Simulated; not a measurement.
# Ru4Ag2, a composed functional: a self-consistent calculation at fixed positions

Program: an electronic-structure code (development build), plane waves with its own PAW datasets. The cell is a known structure type with other elements put in, at an estimated volume. It was generated, and needn't be a real material.

## Input

Lengths are in Å, energies in eV and positions fractional. Keys for the starting density, mixing and convergence are left out.

```yaml
crystal:
  lattice:
    - [0.0, 3.554164, 3.554164]
    - [3.554164, 0.0, 3.554164]
    - [3.554164, 3.554164, 0.0]
  atoms:
    - { symbol: Ru, position: [0.625, 0.625, 0.625] }
    - { symbol: Ru, position: [0.125, 0.625, 0.625] }
    - { symbol: Ru, position: [0.625, 0.625, 0.125] }
    - { symbol: Ru, position: [0.625, 0.125, 0.625] }
    - { symbol: Ag, position: [0.0, 0.0, 0.0] }
    - { symbol: Ag, position: [0.25, 0.25, 0.25] }
kpoints:
  mp_grid: { grid: [5, 5, 5], shift: [0.0, 0.0, 0.0] }
magnetization:
  spin_polarized: false
scf:
  occupations: { method: fermi_dirac }
  lower_state_search: "off"
hamiltonian:
  pseudopotentials: { kind: paw }
  xc: { exchange: b88, correlation: lyp }
basis:
  ecutwfc: 420
```

## Result

- Free energy: -38776.8370 eV per cell, -6462.8062 eV per atom (its zero depends on the PAW datasets)
- Energy extrapolated to zero smearing: -38776.6783 eV per cell
- Valence electrons: 102
- k-points at the start of the run: 10
- Spin: not polarised

Electrons near each atom are the smooth valence density's integral over a sphere (radii in Å: Ru 1.40, Ag 1.40). The spheres may overlap, only waves up to 11 Å⁻¹ are summed, and the values aren't ionic charges.

| Atom | Electrons |
|---|---|
| Ru 1 | 15.50 |
| Ru 2 | 15.50 |
| Ru 3 | 15.50 |
| Ru 4 | 15.50 |
| Ag 5 | 18.20 |
| Ag 6 | 18.20 |

Long-wave Fourier components of the smooth valence density, as its integral over the cell times exp(-iG·r), in electrons:

| h k l | d, Å | Re | Im |
|---|---|---|---|
| 0 1 0 | 4.104 | -1.91 | 1.91 |
| 1 0 0 | 4.104 | -1.91 | 1.91 |
| 1 1 1 | 4.104 | -1.91 | -1.91 |
| 0 0 1 | 4.104 | -1.91 | 1.91 |
| 1 2 1 | 2.513 | 21.7 | 0.00 |
| 2 1 1 | 2.513 | 21.7 | 0.00 |
| 0 1 -1 | 2.513 | 21.7 | 0.00 |
| 1 0 -1 | 2.513 | 21.7 | 0.00 |
| 1 1 2 | 2.513 | 21.7 | 0.00 |
| 1 -1 0 | 2.513 | 21.7 | 0.00 |
| 0 2 1 | 2.143 | 18.3 | 18.3 |
| 1 2 0 | 2.143 | 18.3 | 18.3 |
| 1 2 2 | 2.143 | 18.3 | -18.3 |
| 1 -1 1 | 2.143 | 18.3 | -18.3 |

This state isn't known to be the ground state.
